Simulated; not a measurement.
# Zr4C2S2, PBE0: a self-consistent calculation at fixed positions

Program: an electronic-structure code (development build), plane waves with its own PAW datasets. The cell is strained, with displaced atoms. It was generated, and needn't be a real material.

## Input

Lengths are in Å, energies in eV and positions fractional. Keys for the starting density, mixing and convergence are left out.

```yaml
crystal:
  lattice:
    - [1.578701, 2.874147, -0.025598]
    - [-1.741085, 2.9679, 0.005368]
    - [-0.110424, -0.04165, 12.223761]
  atoms:
    - { symbol: Zr, position: [0.278868, 0.370316, 0.101038] }
    - { symbol: Zr, position: [0.627657, 0.699734, 0.600113] }
    - { symbol: Zr, position: [0.272056, 0.330684, 0.40665] }
    - { symbol: Zr, position: [0.674221, 0.715473, 0.913147] }
    - { symbol: C, position: [0.955598, 0.001448, 0.998094] }
    - { symbol: C, position: [0.002006, 0.01999, 0.490589] }
    - { symbol: S, position: [0.62641, 0.666661, 0.238425] }
    - { symbol: S, position: [0.293872, 0.349393, 0.766385] }
kpoints:
  mp_grid: { grid: [4, 4, 1], shift: [0, 0, 0] }
magnetization:
  spin_polarized: false
scf:
  occupations: { method: fermi_dirac }
hamiltonian:
  pseudopotentials: { kind: paw }
  xc: pbe0
basis:
  ecutwfc: 420
```

## Result

The hybrid ran on the mesh above. Its free energy and density were then corrected to a 6×6×2 mesh, by adding the change that a PBE run showed between the two meshes.

- Free energy: -19060.3978 eV per cell, -2382.5497 eV per atom (its zero depends on the PAW datasets)
- Valence electrons: 68
- k-points at the start of the run: 10
- Spin: not polarised

Electrons near each atom are the smooth valence density's integral over a sphere (radii in Å: Zr 1.40, C 1.06, S 1.32). The spheres may overlap, only waves up to 11 Å⁻¹ are summed, and the values aren't ionic charges.

| Atom | Electrons |
|---|---|
| Zr 1 | 10.40 |
| Zr 2 | 10.17 |
| Zr 3 | 10.44 |
| Zr 4 | 10.60 |
| C 5 | 4.13 |
| C 6 | 4.08 |
| S 7 | 5.62 |
| S 8 | 5.56 |

Long-wave Fourier components of the smooth valence density, as the integral over the cell of the density times exp(-iG·r), in electrons:

| h k l | d, Å | Re | Im |
|---|---|---|---|
| 0 0 1 | 12.222 | 1.24 | -0.64 |
| 0 0 2 | 6.111 | 11.9 | -0.16 |
| 0 0 3 | 4.074 | -1.24 | -0.20 |
| 0 0 4 | 3.055 | -7.25 | 2.72 |
| 0 1 0 | 2.955 | -7.81 | 1.69 |
| 1 1 0 | 2.917 | -12.6 | -0.79 |
| 0 1 1 | 2.880 | -7.71 | 3.32 |
| 0 1 -1 | 2.864 | 6.32 | -0.38 |
| 1 1 -1 | 2.843 | -5.75 | 3.01 |
| 1 1 1 | 2.833 | 4.18 | 2.39 |
| 1 0 0 | 2.816 | -5.79 | -1.97 |
| 1 0 -1 | 2.756 | 7.42 | 3.32 |
| 1 0 1 | 2.732 | -6.40 | 0.14 |
| 0 1 2 | 2.674 | 4.92 | 2.38 |

This state isn't known to be the ground state.
